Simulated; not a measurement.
# Na2H2O4RhV, a composed functional: a self-consistent calculation at fixed positions

Program: an electronic-structure code (development build), plane waves with its own PAW datasets. The cell is a stack of two films. It was generated, and needn't be a real material.

## Input

Lengths are in Å, energies in eV and positions fractional. Keys for the starting density, mixing and convergence are left out.

```yaml
crystal:
  lattice:
    - [2.83628, 0.001791, -0.002791]
    - [-0.730756, -4.849418, 0.004461]
    - [-0.008282, -0.006564, 8.36586]
  atoms:
    - { symbol: Na, position: [0.261214, 0.758484, 0.200287] }
    - { symbol: Na, position: [0.769669, 0.8512, 0.522062] }
    - { symbol: H, position: [0.971748, 0.209583, 0.045286] }
    - { symbol: H, position: [0.513115, 0.296958, 0.365021] }
    - { symbol: O, position: [0.891458, 0.055705, 0.279363] }
    - { symbol: O, position: [0.42707, 0.15508, 0.596477] }
    - { symbol: O, position: [0.60868, 0.45058, 0.124011] }
    - { symbol: O, position: [0.110575, 0.533059, 0.443496] }
    - { symbol: Rh, position: [0.574846, 0.218218, 0.817569] }
    - { symbol: V, position: [0.063377, 0.723408, 0.816891] }
kpoints:
  mp_grid: { grid: [6, 4, 2], shift: [0.0, 0.5, 0.5] }
magnetization:
  spin_polarized: false
scf:
  occupations: { method: fermi_dirac }
  lower_state_search: "off"
hamiltonian:
  pseudopotentials: { kind: paw }
  xc: { exchange: { rpbe: 0.15, rpw86: 0.85 }, correlation: lda }
total_charge: 2
basis:
  ecutwfc: 420
```

## Result

- Free energy: -14813.1256 eV per cell, -1481.3126 eV per atom (its zero depends on the PAW datasets)
- Energy extrapolated to zero smearing: -14812.8835 eV per cell
- Valence electrons: 72
- k-points at the start of the run: 24
- Spin: not polarised

Electrons near each atom are the smooth valence density's integral over a sphere (radii in Å: Na 1.40, H 0.66, O 0.95, Rh 1.40, V 1.40). The spheres may overlap, only waves up to 11 Å⁻¹ are summed, and the values aren't ionic charges.

| Atom | Electrons |
|---|---|
| Na 1 | 8.76 |
| Na 2 | 8.81 |
| H 3 | 0.40 |
| H 4 | 0.31 |
| O 5 | 5.25 |
| O 6 | 5.41 |
| O 7 | 5.23 |
| O 8 | 5.24 |
| Rh 9 | 16.02 |
| V 10 | 11.53 |

Long-wave Fourier components of the smooth valence density, as its integral over the cell times exp(-iG·r), in electrons:

| h k l | d, Å | Re | Im |
|---|---|---|---|
| 0 0 1 | 8.366 | -1.29 | 8.93 |
| 0 1 0 | 4.849 | 3.71 | 2.51 |
| 0 1 1 | 4.198 | 2.78 | -0.24 |
| 0 1 -1 | 4.192 | -14.0 | -6.78 |
| 0 0 2 | 4.183 | -12.7 | 6.31 |
| 0 1 2 | 3.170 | -0.71 | 1.32 |
| 0 1 -2 | 3.165 | -5.80 | 1.99 |
| 1 0 0 | 2.804 | -1.86 | 2.35 |
| 0 0 3 | 2.789 | -29.5 | 1.51 |
| 1 0 -1 | 2.660 | 0.20 | 2.39 |
| 1 0 1 | 2.658 | -7.42 | -7.13 |
| 1 -1 0 | 2.602 | -10.2 | -12.1 |
| 1 -1 -1 | 2.486 | -21.3 | -4.56 |
| 1 -1 1 | 2.483 | 8.67 | -13.4 |

This state isn't known to be the ground state.
